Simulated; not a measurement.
# AgSbCl2, CAM-B3LYP: a self-consistent calculation at fixed positions

Program: an electronic-structure code (development build), plane waves with its own PAW datasets. The cell is a known structure type with other elements put in, then strained and with its atoms displaced. It was generated, and needn't be a real material.

## Input

Lengths are in Å, energies in eV and positions fractional. Keys for the starting density, mixing and convergence are left out.

```yaml
crystal:
  lattice:
    - [-0.006116, 3.744161, 3.751641]
    - [3.758724, -0.013065, 3.75859]
    - [3.734495, 3.726881, 0.011163]
  atoms:
    - { symbol: Ag, position: [0.695331, 0.759387, 0.718266] }
    - { symbol: Sb, position: [0.074057, 0.979684, 0.963499] }
    - { symbol: Cl, position: [0.339332, 0.165447, 0.212516] }
    - { symbol: Cl, position: [0.577224, 0.434814, 0.484063] }
kpoints:
  mp_grid: { grid: [3, 3, 3], shift: [0, 0, 0] }
magnetization:
  spin_polarized: false
scf:
  occupations: { method: fermi_dirac, width: 0.0336 }
hamiltonian:
  pseudopotentials: { kind: paw }
  xc: cam_b3lyp
basis:
  ecutwfc: 420
```

## Result

The hybrid ran on the mesh above. Its free energy and density were then corrected to a 4×4×4 mesh, by adding the change that a BLYP run showed between the two meshes.

- Free energy: -16283.7713 eV per cell, -4070.9428 eV per atom (its zero depends on the PAW datasets)
- Valence electrons: 48
- k-points at the start of the run: 14
- Spin: not polarised

Electrons near each atom are the smooth valence density's integral over a sphere (radii in Å: Ag 1.40, Sb 1.40, Cl 1.28). The spheres may overlap, only waves up to 11 Å⁻¹ are summed, and the values aren't ionic charges.

| Atom | Electrons |
|---|---|
| Ag 1 | 17.82 |
| Sb 2 | 12.69 |
| Cl 3 | 6.12 |
| Cl 4 | 6.14 |

Long-wave Fourier components of the smooth valence density, as its integral over the cell times exp(-iG·r), in electrons:

| h k l | d, Å | Re | Im |
|---|---|---|---|
| 0 1 0 | 4.344 | 9.55 | 10.2 |
| 1 0 0 | 4.333 | -2.63 | 7.53 |
| 1 1 1 | 4.324 | 12.1 | -9.93 |
| 0 0 1 | 4.306 | 3.91 | 12.1 |
| 0 1 1 | 3.749 | -4.00 | 0.64 |
| 1 1 0 | 3.749 | -4.05 | -7.82 |
| 1 0 1 | 3.742 | -2.51 | -10.1 |
| 1 -1 0 | 2.659 | 19.9 | -4.37 |
| 1 2 1 | 2.658 | 23.1 | 8.08 |
| 2 1 1 | 2.650 | 19.8 | 1.86 |
| 0 1 -1 | 2.647 | 24.3 | -2.02 |
| 1 0 -1 | 2.645 | 21.8 | -7.05 |
| 1 1 2 | 2.638 | 22.3 | 9.81 |
| 0 2 1 | 2.268 | 3.36 | -7.90 |

This state isn't known to be the ground state.
